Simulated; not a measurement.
# Sn4Au4Mg4, a composed functional: a self-consistent calculation at fixed positions

Program: an electronic-structure code (development build), plane waves with its own PAW datasets. The cell is strained, with displaced atoms. It was generated, and needn't be a real material.

## Input

Lengths are in Å, energies in eV and positions fractional. Keys for the starting density, mixing and convergence are left out.

```yaml
crystal:
  lattice:
    - [-3.180318, 6.345432, 3.201905]
    - [3.149101, -3.156353, 6.339868]
    - [3.167062, 3.167733, -0.00329]
  atoms:
    - { symbol: Sn, position: [0.9937, 0.99476, 0.023948] }
    - { symbol: Sn, position: [0.999486, 0.516523, 0.48698] }
    - { symbol: Sn, position: [0.505646, 0.740412, 0.745665] }
    - { symbol: Sn, position: [0.513715, 0.256293, 0.24201] }
    - { symbol: Au, position: [0.133372, 0.193815, 0.448892] }
    - { symbol: Au, position: [0.129977, 0.674275, 0.930658] }
    - { symbol: Au, position: [0.619848, 0.940758, 0.16124] }
    - { symbol: Au, position: [0.633734, 0.43621, 0.675783] }
    - { symbol: Mg, position: [0.247812, 0.378107, 0.848057] }
    - { symbol: Mg, position: [0.239213, 0.867336, 0.36792] }
    - { symbol: Mg, position: [0.744609, 0.117194, 0.646158] }
    - { symbol: Mg, position: [0.763378, 0.629524, 0.122431] }
kpoints:
  mp_grid: { grid: [3, 3, 4], shift: [0.5, 0.0, 0.0] }
magnetization:
  spin_polarized: false
scf:
  occupations: { method: fermi_dirac, width: 0.0331 }
  lower_state_search: "off"
hamiltonian:
  pseudopotentials: { kind: paw }
  xc: { exchange: r2scan, correlation: pbesol }
basis:
  ecutwfc: 500
```

## Result

- Free energy: -84618.6835 eV per cell, -7051.5570 eV per atom (its zero depends on the PAW datasets)
- Energy extrapolated to zero smearing: -84618.6775 eV per cell
- Valence electrons: 172
- k-points at the start of the run: 19
- Spin: not polarised

Electrons near each atom are the smooth valence density's integral over a sphere (radii in Å: Sn 1.40, Au 1.40, Mg 1.40). The spheres may overlap, only waves up to 11 Å⁻¹ are summed, and the values aren't ionic charges.

| Atom | Electrons |
|---|---|
| Sn 1 | 12.32 |
| Sn 2 | 12.41 |
| Sn 3 | 12.36 |
| Sn 4 | 12.36 |
| Au 5 | 18.04 |
| Au 6 | 18.18 |
| Au 7 | 18.12 |
| Au 8 | 18.14 |
| Mg 9 | 9.05 |
| Mg 10 | 8.98 |
| Mg 11 | 9.02 |
| Mg 12 | 9.01 |

Long-wave Fourier components of the smooth valence density, as its integral over the cell times exp(-iG·r), in electrons:

| h k l | d, Å | Re | Im |
|---|---|---|---|
| 0 1 0 | 7.640 | -2.92 | 1.31 |
| 1 0 0 | 7.352 | 0.50 | 1.28 |
| 1 -1 0 | 5.808 | -2.02 | -0.50 |
| 1 1 0 | 4.902 | -1.23 | 3.83 |
| 0 0 1 | 4.286 | 0.84 | 1.31 |
| 1 0 1 | 4.284 | -1.21 | 1.19 |
| 0 2 0 | 3.820 | 1.03 | -2.71 |
| 1 -1 1 | 3.820 | -7.78 | 4.59 |
| 0 1 1 | 3.816 | 4.74 | -0.10 |
| 2 0 0 | 3.676 | 4.41 | -56.5 |
| 0 1 -1 | 3.664 | 9.65 | 54.1 |
| 1 1 1 | 3.659 | 5.62 | 51.6 |
| 1 -2 0 | 3.650 | 9.23 | 54.8 |
| 2 -1 0 | 3.554 | 3.68 | -1.88 |

This state isn't known to be the ground state.
